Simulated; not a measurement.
# Rh3Nb, a composed functional: a self-consistent calculation at fixed positions

Program: an electronic-structure code (development build), plane waves with its own PAW datasets. The cell is a known structure type with other elements put in, then strained and with its atoms displaced. It was generated, and needn't be a real material.

## Input

Lengths are in Å, energies in eV and positions fractional. Keys for the starting density, mixing and convergence are left out.

```yaml
crystal:
  lattice:
    - [3.721179, -0.071466, 0.020099]
    - [-0.071466, 3.872889, -0.005768]
    - [0.020099, -0.005768, 3.764092]
  atoms:
    - { symbol: Rh, position: [0.982975, 0.511879, 0.511943] }
    - { symbol: Rh, position: [0.514219, 0.997818, 0.490794] }
    - { symbol: Rh, position: [0.49044, 0.487613, 0.995885] }
    - { symbol: Nb, position: [0.998606, 0.998976, 0.986445] }
kpoints:
  mp_grid: { grid: [5, 5, 5], shift: [0.0, 0.5, 0.5] }
magnetization:
  spin_polarized: false
scf:
  occupations: { method: fermi_dirac }
  lower_state_search: "off"
hamiltonian:
  pseudopotentials: { kind: paw }
  xc:
    exchange: { pbe: { weight: 1.0, kappa: 1.263, mu: 0.118 } }
    correlation: pbe
basis:
  ecutwfc: 420
```

## Result

- Free energy: -23470.7279 eV per cell, -5867.6820 eV per atom (its zero depends on the PAW datasets)
- Energy extrapolated to zero smearing: -23470.6903 eV per cell
- Valence electrons: 64
- k-points at the start of the run: 63
- Spin: not polarised

Electrons near each atom are the smooth valence density's integral over a sphere (radii in Å: Rh 1.40, Nb 1.40). The spheres may overlap, only waves up to 11 Å⁻¹ are summed, and the values aren't ionic charges.

| Atom | Electrons |
|---|---|
| Rh 1 | 16.70 |
| Rh 2 | 16.70 |
| Rh 3 | 16.69 |
| Nb 4 | 11.70 |

Long-wave Fourier components of the smooth valence density, as its integral over the cell times exp(-iG·r), in electrons:

| h k l | d, Å | Re | Im |
|---|---|---|---|
| 0 1 0 | 3.871 | -4.10 | 0.19 |
| 0 0 1 | 3.764 | -4.13 | 1.27 |
| 1 0 0 | 3.719 | -4.14 | 1.77 |
| 1 -1 0 | 2.734 | -3.56 | -0.92 |
| 0 1 -1 | 2.702 | -3.75 | -0.55 |
| 0 1 1 | 2.695 | -3.81 | -2.60 |
| 1 0 1 | 2.660 | -3.71 | -0.87 |
| 1 1 0 | 2.633 | -3.76 | 1.82 |
| 1 0 -1 | 2.631 | -3.66 | -3.87 |
| 1 -1 1 | 2.222 | 27.5 | 0.92 |
| 1 -1 -1 | 2.202 | 26.8 | 0.02 |
| 1 1 1 | 2.163 | 26.3 | 1.18 |
| 1 1 -1 | 2.152 | 26.1 | 0.34 |
| 0 2 0 | 1.935 | 22.1 | 0.26 |

This state isn't known to be the ground state.
